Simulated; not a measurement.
# S4Cu2Al2, a composed functional: a self-consistent calculation at fixed positions

Program: an electronic-structure code (development build), plane waves with its own PAW datasets. The cell is a known structure type with other elements put in, then strained and with its atoms displaced. It was generated, and needn't be a real material.

## Input

Lengths are in Å, energies in eV and positions fractional. Keys for the starting density, mixing and convergence are left out.

```yaml
crystal:
  lattice:
    - [-0.000468, 5.421627, 0.000256]
    - [5.423515, -0.000468, 0.000886]
    - [2.710663, 2.710331, -5.270072]
  atoms:
    - { symbol: S, position: [0.382022, 0.359456, 0.759616] }
    - { symbol: S, position: [0.59264, 0.143607, 0.258961] }
    - { symbol: S, position: [0.864209, 0.896512, 0.747192] }
    - { symbol: S, position: [0.13065, 0.626634, 0.262244] }
    - { symbol: Cu, position: [0.961287, 0.982054, 0.023502] }
    - { symbol: Cu, position: [0.760017, 0.219011, 0.479007] }
    - { symbol: Al, position: [0.490008, 0.519764, 0.001104] }
    - { symbol: Al, position: [0.243853, 0.717691, 0.530294] }
kpoints:
  mp_grid: { grid: [2, 2, 2], shift: [0, 0, 0] }
magnetization:
  spin_polarized: false
scf:
  occupations: { method: fermi_dirac }
hamiltonian:
  pseudopotentials: { kind: paw }
  xc:
    exchange: hjs_pbesol
    correlation: pbesol
    exx: { coeff: 0.349, omega: 0.286 }
basis:
  ecutwfc: 420
```

## Result

The hybrid ran on the mesh above. Its free energy and density were then corrected to a 4×4×4 mesh, by adding the change that a PBEsol run showed between the two meshes.

- Free energy: -17842.8946 eV per cell, -2230.3618 eV per atom (its zero depends on the PAW datasets)
- Valence electrons: 68
- k-points at the start of the run: 8
- Spin: not polarised

Electrons near each atom are the smooth valence density's integral over a sphere (radii in Å: S 1.32, Cu 1.40, Al 1.40). The spheres may overlap, only waves up to 11 Å⁻¹ are summed, and the values aren't ionic charges.

| Atom | Electrons |
|---|---|
| S 1 | 5.46 |
| S 2 | 5.56 |
| S 3 | 5.53 |
| S 4 | 5.51 |
| Cu 5 | 18.62 |
| Cu 6 | 18.90 |
| Al 7 | 2.33 |
| Al 8 | 2.19 |

Long-wave Fourier components of the smooth valence density, as the integral over the cell of the density times exp(-iG·r), in electrons:

| h k l | d, Å | Re | Im |
|---|---|---|---|
| 0 0 1 | 5.271 | -0.41 | -4.56 |
| 0 1 0 | 4.823 | 18.8 | -14.2 |
| 0 1 1 | 4.822 | 10.4 | 15.0 |
| 1 0 0 | 4.822 | 15.1 | 19.0 |
| 1 0 1 | 4.821 | 15.4 | -13.8 |
| 1 -1 0 | 3.835 | 0.53 | 5.68 |
| 1 1 1 | 3.834 | 0.20 | -1.12 |
| 1 -1 1 | 3.101 | 30.0 | 8.83 |
| 1 1 0 | 3.101 | 29.5 | 18.4 |
| 1 -1 -1 | 3.101 | 30.4 | -12.4 |
| 1 1 2 | 3.100 | 28.6 | -4.62 |
| 0 1 -1 | 2.949 | 12.6 | 17.2 |
| 1 0 -1 | 2.949 | 10.8 | -8.67 |
| 1 0 2 | 2.949 | 12.2 | 13.2 |

This state isn't known to be the ground state.
